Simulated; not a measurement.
# Cs2Tm2Zn2Te6, PBE: a self-consistent calculation at fixed positions

Program: an electronic-structure code (development build), plane waves with its own PAW datasets. The cell is a slab in vacuum. It was generated, and needn't be a real material.

## Input

Lengths are in Å, energies in eV and positions fractional. Keys for the starting density, mixing and convergence are left out.

```yaml
crystal:
  lattice:
    - [11.376217, 0.0, 0.0]
    - [0.273047, 8.518933, 0.0]
    - [0.0, 0.0, 16.249254]
  atoms:
    - { symbol: Cs, position: [0.748693, 0.5151, 0.059245] }
    - { symbol: Cs, position: [0.245047, 0.590049, 0.182379] }
    - { symbol: Tm, position: [0.996706, 0.112903, 0.244682] }
    - { symbol: Tm, position: [0.498051, 0.105917, 0.248231] }
    - { symbol: Zn, position: [0.75218, 0.975194, 0.130106] }
    - { symbol: Zn, position: [0.241087, 0.13291, 0.111364] }
    - { symbol: Te, position: [0.936753, 0.831209, 0.148607] }
    - { symbol: Te, position: [0.442845, 0.283451, 0.088114] }
    - { symbol: Te, position: [0.050049, 0.284057, 0.092425] }
    - { symbol: Te, position: [0.550845, 0.81824, 0.154833] }
    - { symbol: Te, position: [0.744757, 0.224152, 0.234296] }
    - { symbol: Te, position: [0.249027, 0.887475, 0.009678] }
kpoints:
  mp_grid: { grid: [2, 2, 1], shift: [0.5, 0.5, 0.0] }
magnetization:
  spin_polarized: false
scf:
  occupations: { method: fermi_dirac }
  lower_state_search: "off"
hamiltonian:
  pseudopotentials: { kind: paw }
  xc: pbe
basis:
  ecutwfc: 420
```

## Result

- Free energy: -85687.1303 eV per cell, -7140.5942 eV per atom (its zero depends on the PAW datasets)
- Energy extrapolated to zero smearing: -85686.6164 eV per cell
- Valence electrons: 184
- k-points at the start of the run: 2
- Spin: not polarised

Electrons near each atom are the smooth valence density's integral over a sphere (radii in Å: Cs 1.40, Tm 1.40, Zn 1.40, Te 1.40). The spheres may overlap, only waves up to 11 Å⁻¹ are summed, and the values aren't ionic charges.

| Atom | Electrons |
|---|---|
| Cs 1 | 6.68 |
| Cs 2 | 6.68 |
| Tm 3 | 20.87 |
| Tm 4 | 20.85 |
| Zn 5 | 11.20 |
| Zn 6 | 11.20 |
| Te 7 | 14.18 |
| Te 8 | 14.10 |
| Te 9 | 14.16 |
| Te 10 | 14.10 |
| Te 11 | 14.18 |
| Te 12 | 13.97 |

Long-wave Fourier components of the smooth valence density, as the integral over the cell of the density times exp(-iG·r), in electrons:

| h k l | d, Å | Re | Im |
|---|---|---|---|
| 0 0 1 | 16.249 | 91.9 | -131 |
| 1 0 0 | 11.370 | 0.35 | 0.93 |
| 1 0 1 | 9.316 | 16.0 | -13.1 |
| 1 0 -1 | 9.316 | -13.3 | -13.1 |
| 0 1 0 | 8.519 | 58.9 | -36.6 |
| 0 0 2 | 8.125 | -38.2 | -94.9 |
| 0 1 1 | 7.545 | -16.2 | -52.2 |
| 0 1 -1 | 7.545 | 53.6 | 43.0 |
| 1 1 0 | 6.925 | -0.81 | -0.84 |
| 1 -1 0 | 6.715 | 1.94 | 2.27 |
| 1 0 2 | 6.611 | 2.46 | -31.0 |
| 1 0 -2 | 6.611 | -0.34 | -26.5 |
| 1 1 1 | 6.371 | 3.28 | -7.97 |
| 1 1 -1 | 6.371 | -18.0 | -9.73 |

This state isn't known to be the ground state. Spin polarisation was switched off, and a magnetic state may lie much lower.
